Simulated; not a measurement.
# Y2P2O8, a composed functional: a self-consistent calculation at fixed positions

Program: an electronic-structure code (development build), plane waves with its own PAW datasets. The cell is a slab in vacuum. It was generated, and needn't be a real material.

## Input

Lengths are in Å, energies in eV and positions fractional. Keys for the starting density, mixing and convergence are left out.

```yaml
crystal:
  lattice:
    - [5.83981, 0.0, 0.0]
    - [-2.93811, -5.060594, 0.0]
    - [0.0, 0.0, 13.542406]
  atoms:
    - { symbol: "Y", position: [0.08168, 0.838726, 0.023209] }
    - { symbol: "Y", position: [0.560429, 0.78696, 0.227659] }
    - { symbol: P, position: [0.093222, 0.301854, 0.215716] }
    - { symbol: P, position: [0.577054, 0.318208, 0.03244] }
    - { symbol: O, position: [0.865103, 0.23296, 0.280114] }
    - { symbol: O, position: [0.842207, 0.705961, 0.333659] }
    - { symbol: O, position: [0.000719, 0.063659, 0.152213] }
    - { symbol: O, position: [0.464499, 0.026557, 0.093911] }
    - { symbol: O, position: [0.320587, 0.839565, 0.34264] }
    - { symbol: O, position: [0.133039, 0.544355, 0.14912] }
    - { symbol: O, position: [0.686833, 0.586025, 0.09321] }
    - { symbol: O, position: [0.308493, 0.362814, 0.281253] }
kpoints:
  mp_grid: { grid: [4, 4, 1], shift: [0.0, 0.0, 0.0] }
magnetization:
  spin_polarized: false
scf:
  occupations: { method: gaussian, width: 0.0256 }
  lower_state_search: "off"
hamiltonian:
  pseudopotentials: { kind: paw }
  xc: { exchange: r2scan, correlation: pbe }
basis:
  ecutwfc: 500
```

## Result

- Free energy: -13782.8666 eV per cell, -1148.5722 eV per atom (its zero depends on the PAW datasets)
- Energy extrapolated to zero smearing: -13782.8621 eV per cell
- Valence electrons: 80
- k-points at the start of the run: 10
- Spin: not polarised

Electrons near each atom are the smooth valence density's integral over a sphere (radii in Å: Y 1.40, P 1.39, O 0.95). The spheres may overlap, only waves up to 11 Å⁻¹ are summed, and the values aren't ionic charges.

| Atom | Electrons |
|---|---|
| Y 1 | 8.81 |
| Y 2 | 8.86 |
| P 3 | 10.86 |
| P 4 | 5.98 |
| O 5 | 5.94 |
| O 6 | 5.20 |
| O 7 | 6.01 |
| O 8 | 5.78 |
| O 9 | 5.27 |
| O 10 | 5.87 |
| O 11 | 5.87 |
| O 12 | 6.01 |

Long-wave Fourier components of the smooth valence density, as its integral over the cell times exp(-iG·r), in electrons:

| h k l | d, Å | Re | Im |
|---|---|---|---|
| 0 0 1 | 13.542 | 25.3 | -55.7 |
| 0 0 2 | 6.771 | -14.8 | -15.4 |
| 1 -1 0 | 5.066 | 1.41 | 0.51 |
| 0 1 0 | 5.061 | 2.28 | 9.33 |
| 1 0 0 | 5.050 | 3.19 | -2.78 |
| 1 -1 1 | 4.745 | 12.3 | -10.9 |
| 1 -1 -1 | 4.745 | -10.4 | -7.20 |
| 0 1 1 | 4.740 | 7.09 | 2.06 |
| 0 1 -1 | 4.740 | -1.69 | 1.46 |
| 1 0 1 | 4.732 | 0.34 | -2.32 |
| 1 0 -1 | 4.732 | 3.35 | 0.82 |
| 0 0 3 | 4.514 | 8.47 | -1.69 |
| 1 -1 2 | 4.056 | -1.11 | -25.8 |
| 1 -1 -2 | 4.056 | -4.53 | -22.7 |

This state isn't known to be the ground state.
